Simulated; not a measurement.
# Na4H6GeO6K4F12Rh2, LDA: a self-consistent calculation at fixed positions

Program: an electronic-structure code (development build), plane waves with its own PAW datasets. The cell is a stack of two films. It was generated, and needn't be a real material.

## Input

Lengths are in Å, energies in eV and positions fractional. Keys for the starting density, mixing and convergence are left out.

```yaml
crystal:
  lattice:
    - [6.032009, 0.047803, 0.0914]
    - [3.004025, 5.159776, 0.186587]
    - [0.245095, 0.436235, 15.635497]
  atoms:
    - { symbol: Na, position: [0.413311, 0.385757, 0.198995] }
    - { symbol: Na, position: [0.546414, 0.492475, 0.003671] }
    - { symbol: H, position: [0.913016, 0.388267, 0.15391] }
    - { symbol: H, position: [0.298744, 0.91919, 0.226013] }
    - { symbol: H, position: [0.350437, 0.059065, 0.065659] }
    - { symbol: H, position: [0.06633, 0.460815, 0.05132] }
    - { symbol: H, position: [0.006411, 0.274189, 0.278556] }
    - { symbol: H, position: [0.621608, 0.794075, 0.149183] }
    - { symbol: Ge, position: [0.993433, 0.931489, 0.102711] }
    - { symbol: O, position: [0.80205, 0.322782, 0.130728] }
    - { symbol: O, position: [0.194067, 0.832543, 0.213429] }
    - { symbol: O, position: [0.287918, 0.932578, 0.036873] }
    - { symbol: O, position: [0.167193, 0.536439, 0.078987] }
    - { symbol: O, position: [0.107322, 0.349761, 0.291253] }
    - { symbol: O, position: [0.684992, 0.910235, 0.168113] }
    - { symbol: K, position: [0.615336, 0.730507, 0.530286] }
    - { symbol: K, position: [0.945772, 0.063855, 0.845512] }
    - { symbol: K, position: [0.950887, 0.069843, 0.371633] }
    - { symbol: K, position: [0.284199, 0.392761, 0.688577] }
    - { symbol: F, position: [0.112525, 0.716521, 0.522596] }
    - { symbol: F, position: [0.461961, 0.047288, 0.843645] }
    - { symbol: F, position: [0.599134, 0.242588, 0.529592] }
    - { symbol: F, position: [0.93668, 0.576829, 0.841011] }
    - { symbol: F, position: [0.442282, 0.077346, 0.378157] }
    - { symbol: F, position: [0.777064, 0.409128, 0.692913] }
    - { symbol: F, position: [0.953931, 0.570922, 0.376934] }
    - { symbol: F, position: [0.294678, 0.8838, 0.694549] }
    - { symbol: F, position: [0.437492, 0.557126, 0.376323] }
    - { symbol: F, position: [0.776467, 0.891449, 0.689554] }
    - { symbol: F, position: [0.124956, 0.23566, 0.529667] }
    - { symbol: F, position: [0.451774, 0.577841, 0.840453] }
    - { symbol: Rh, position: [0.283651, 0.394939, 0.450719] }
    - { symbol: Rh, position: [0.615379, 0.743971, 0.764959] }
    - { symbol: Na, position: [0.949893, 0.066421, 0.605975] }
    - { symbol: Na, position: [0.281712, 0.396788, 0.923884] }
kpoints:
  mp_grid: { grid: [4, 4, 2], shift: [0.0, 0.5, 0.5] }
magnetization:
  spin_polarized: false
scf:
  occupations: { method: cold, width: 0.045 }
  lower_state_search: "off"
hamiltonian:
  pseudopotentials: { kind: paw }
  xc: lda
basis:
  ecutwfc: 420
```

## Result

- Free energy: -41582.0012 eV per cell, -1188.0572 eV per atom (its zero depends on the PAW datasets)
- Energy extrapolated to zero smearing: -41581.9989 eV per cell
- Valence electrons: 246
- k-points at the start of the run: 16
- Spin: not polarised

Electrons near each atom are the smooth valence density's integral over a sphere (radii in Å: Na 1.40, H 0.66, Ge 1.40, O 0.95, K 1.40, F 0.96, Rh 1.40). The spheres may overlap, only waves up to 11 Å⁻¹ are summed, and the values aren't ionic charges.

| Atom | Electrons |
|---|---|
| Na 1 | 8.40 |
| Na 2 | 8.32 |
| H 3 | 0.92 |
| H 4 | 0.88 |
| H 5 | 0.72 |
| H 6 | 0.88 |
| H 7 | 1.11 |
| H 8 | 0.94 |
| Ge 9 | 13.03 |
| O 10 | 5.74 |
| O 11 | 5.72 |
| O 12 | 5.64 |
| O 13 | 5.72 |
| O 14 | 5.67 |
| O 15 | 5.67 |
| K 16 | 7.79 |
| K 17 | 7.78 |
| K 18 | 7.85 |
| K 19 | 7.79 |
| F 20 | 6.66 |
| F 21 | 6.65 |
| F 22 | 6.65 |
| F 23 | 6.66 |
| F 24 | 6.61 |
| F 25 | 6.63 |
| F 26 | 6.56 |
| F 27 | 6.66 |
| F 28 | 6.64 |
| F 29 | 6.68 |
| F 30 | 6.68 |
| F 31 | 6.67 |
| Rh 32 | 16.39 |
| Rh 33 | 16.43 |
| Na 34 | 8.60 |
| Na 35 | 8.41 |

Long-wave Fourier components of the smooth valence density, as its integral over the cell times exp(-iG·r), in electrons:

| h k l | d, Å | Re | Im |
|---|---|---|---|
| 0 0 1 | 15.612 | -14.7 | 11.2 |
| 0 0 2 | 7.806 | -2.30 | -2.43 |
| 1 1 0 | 5.208 | 5.14 | 13.8 |
| 0 0 3 | 5.204 | -23.4 | -34.6 |
| 1 0 0 | 5.189 | -3.20 | -20.4 |
| 0 1 0 | 5.130 | -13.0 | -0.23 |
| 1 1 1 | 5.024 | 35.5 | -17.3 |
| 0 1 1 | 4.955 | -13.4 | 16.5 |
| 1 0 -1 | 4.926 | 16.4 | 19.5 |
| 1 0 1 | 4.922 | -24.0 | -10.9 |
| 1 1 -1 | 4.862 | -4.83 | 5.53 |
| 0 1 -1 | 4.796 | 19.1 | 11.5 |
| 1 1 2 | 4.446 | 9.11 | -7.59 |
| 0 1 2 | 4.400 | -3.42 | -41.7 |

This state isn't known to be the ground state.
